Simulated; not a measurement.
# Er2Cs2Se6Zn2Sn, PBE: a self-consistent calculation at fixed positions

Program: an electronic-structure code (development build), plane waves with its own PAW datasets. The cell is a crystal's, with a point defect. It was generated, and needn't be a real material.

## Input

Lengths are in Å, energies in eV and positions fractional. Keys for the starting density, mixing and convergence are left out.

```yaml
crystal:
  lattice:
    - [4.182765, 0.010947, 0.064012]
    - [2.070353, -7.852527, 0.004583]
    - [-0.168831, -0.037651, -10.979282]
  atoms:
    - { symbol: Er, position: [0.952376, 0.009792, 0.987447] }
    - { symbol: Er, position: [0.981802, 0.994493, 0.480544] }
    - { symbol: Cs, position: [0.757005, 0.521406, 0.742047] }
    - { symbol: Cs, position: [0.263347, 0.481023, 0.253485] }
    - { symbol: Se, position: [0.424364, 0.244442, 0.94603] }
    - { symbol: Se, position: [0.639495, 0.756837, 0.458224] }
    - { symbol: Se, position: [0.632325, 0.764829, 0.071073] }
    - { symbol: Se, position: [0.376988, 0.226826, 0.567481] }
    - { symbol: Se, position: [0.074402, 0.915919, 0.743705] }
    - { symbol: Se, position: [0.887629, 0.119113, 0.243697] }
    - { symbol: Zn, position: [0.488274, 0.08507, 0.751961] }
    - { symbol: Zn, position: [0.571673, 0.935631, 0.271364] }
    - { symbol: Sn, position: [0.850838, 0.341962, 0.019347] }
kpoints:
  mp_grid: { grid: [5, 3, 2], shift: [0.5, 0.0, 0.5] }
magnetization:
  spin_polarized: false
scf:
  occupations: { method: fermi_dirac }
  lower_state_search: "off"
hamiltonian:
  pseudopotentials: { kind: paw }
  xc: pbe
basis:
  ecutwfc: 420
```

## Result

- Free energy: -81000.6895 eV per cell, -6230.8223 eV per atom (its zero depends on the PAW datasets)
- Energy extrapolated to zero smearing: -81000.1218 eV per cell
- Valence electrons: 196
- k-points at the start of the run: 15
- Spin: not polarised

Electrons near each atom are the smooth valence density's integral over a sphere (radii in Å: Er 1.40, Cs 1.40, Se 1.40, Zn 1.40, Sn 1.40). The spheres may overlap, only waves up to 11 Å⁻¹ are summed, and the values aren't ionic charges.

| Atom | Electrons |
|---|---|
| Er 1 | 20.24 |
| Er 2 | 20.03 |
| Cs 3 | 6.70 |
| Cs 4 | 6.72 |
| Se 5 | 15.59 |
| Se 6 | 15.10 |
| Se 7 | 15.04 |
| Se 8 | 15.13 |
| Se 9 | 15.14 |
| Se 10 | 15.20 |
| Zn 11 | 11.49 |
| Zn 12 | 11.38 |
| Sn 13 | 12.67 |

Long-wave Fourier components of the smooth valence density, as its integral over the cell times exp(-iG·r), in electrons:

| h k l | d, Å | Re | Im |
|---|---|---|---|
| 0 0 1 | 10.975 | 10.7 | -1.64 |
| 0 1 0 | 7.858 | 67.7 | -14.8 |
| 0 1 1 | 6.410 | 2.56 | -13.0 |
| 0 1 -1 | 6.369 | -18.8 | -16.4 |
| 0 0 2 | 5.488 | 28.6 | -0.60 |
| 0 1 2 | 4.513 | 2.71 | 3.18 |
| 0 1 -2 | 4.485 | 4.91 | -12.7 |
| 1 0 0 | 4.046 | 4.54 | 25.7 |
| 1 1 0 | 4.035 | 6.46 | 5.61 |
| 0 2 0 | 3.929 | 6.71 | 3.84 |
| 1 0 -1 | 3.835 | -18.5 | 14.3 |
| 1 1 -1 | 3.822 | 17.8 | -3.64 |
| 1 0 1 | 3.758 | 26.5 | 10.4 |
| 1 1 1 | 3.754 | -1.09 | -3.73 |

This state isn't known to be the ground state.
